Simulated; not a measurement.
# Ca3Be7Ag2, a composed functional: a self-consistent calculation at fixed positions

Program: an electronic-structure code (development build), plane waves with its own PAW datasets. The cell is a known structure type with other elements put in, then strained and with its atoms displaced. It was generated, and needn't be a real material.

## Input

Lengths are in Å, energies in eV and positions fractional. Keys for the starting density, mixing and convergence are left out.

```yaml
crystal:
  lattice:
    - [2.523596, 4.302483, -0.063242]
    - [-2.672594, 4.388507, -0.033314]
    - [0.002065, -2.985665, 8.327639]
  atoms:
    - { symbol: Ca, position: [0.193746, 0.079192, 0.427551] }
    - { symbol: Ca, position: [0.865856, 0.811824, 0.556145] }
    - { symbol: Be, position: [0.622619, 0.526791, 0.259219] }
    - { symbol: Be, position: [0.1185, 0.607285, 0.285459] }
    - { symbol: Be, position: [0.596025, 0.059573, 0.241601] }
    - { symbol: Be, position: [0.888666, 0.44979, 0.724546] }
    - { symbol: Be, position: [0.416341, 0.431226, 0.745041] }
    - { symbol: Be, position: [0.44447, 0.910412, 0.736445] }
    - { symbol: Be, position: [0.50657, 0.479378, 0.482897] }
    - { symbol: Ca, position: [0.01141, 0.024877, 0.992923] }
    - { symbol: Ag, position: [0.314464, 0.296161, 0.989416] }
    - { symbol: Ag, position: [0.655454, 0.626311, 0.991705] }
kpoints:
  mp_grid: { grid: [4, 4, 2], shift: [0.5, 0.5, 0.5] }
magnetization:
  spin_polarized: false
scf:
  occupations: { method: fermi_dirac, width: 0.0248 }
  lower_state_search: "off"
hamiltonian:
  pseudopotentials: { kind: paw }
  xc:
    exchange: { pbe: { weight: 1.0, kappa: 1.172, mu: 0.1051 } }
    correlation: lyp
basis:
  ecutwfc: 420
```

## Result

- Free energy: -20973.1647 eV per cell, -1747.7637 eV per atom (its zero depends on the PAW datasets)
- Energy extrapolated to zero smearing: -20973.1601 eV per cell
- Valence electrons: 82
- k-points at the start of the run: 16
- Spin: not polarised

Electrons near each atom are the smooth valence density's integral over a sphere (radii in Å: Ca 1.40, Be 1.31, Ag 1.40). The spheres may overlap, only waves up to 11 Å⁻¹ are summed, and the values aren't ionic charges.

| Atom | Electrons |
|---|---|
| Ca 1 | 8.67 |
| Ca 2 | 8.67 |
| Be 3 | 1.71 |
| Be 4 | 1.75 |
| Be 5 | 1.67 |
| Be 6 | 1.70 |
| Be 7 | 1.73 |
| Be 8 | 1.69 |
| Be 9 | 1.86 |
| Ca 10 | 8.63 |
| Ag 11 | 18.23 |
| Ag 12 | 18.23 |

Long-wave Fourier components of the smooth valence density, as its integral over the cell times exp(-iG·r), in electrons:

| h k l | d, Å | Re | Im |
|---|---|---|---|
| 0 0 1 | 8.293 | 25.5 | 1.50 |
| 0 1 0 | 4.452 | -2.32 | -1.51 |
| 1 0 0 | 4.310 | -3.41 | -2.79 |
| 1 1 -1 | 4.294 | -1.84 | -4.63 |
| 0 1 -1 | 4.254 | -11.9 | -5.61 |
| 1 0 -1 | 4.170 | -9.51 | -0.71 |
| 0 0 2 | 4.147 | 41.7 | 5.40 |
| 1 1 0 | 4.072 | -11.4 | -7.02 |
| 0 1 1 | 3.658 | -16.3 | -9.68 |
| 1 1 -2 | 3.598 | -17.2 | -6.30 |
| 1 0 1 | 3.552 | -15.7 | -0.87 |
| 0 1 -2 | 3.350 | -8.21 | -3.29 |
| 1 0 -2 | 3.329 | -10.0 | -0.12 |
| 1 1 1 | 3.237 | -7.45 | -7.21 |

This state isn't known to be the ground state.
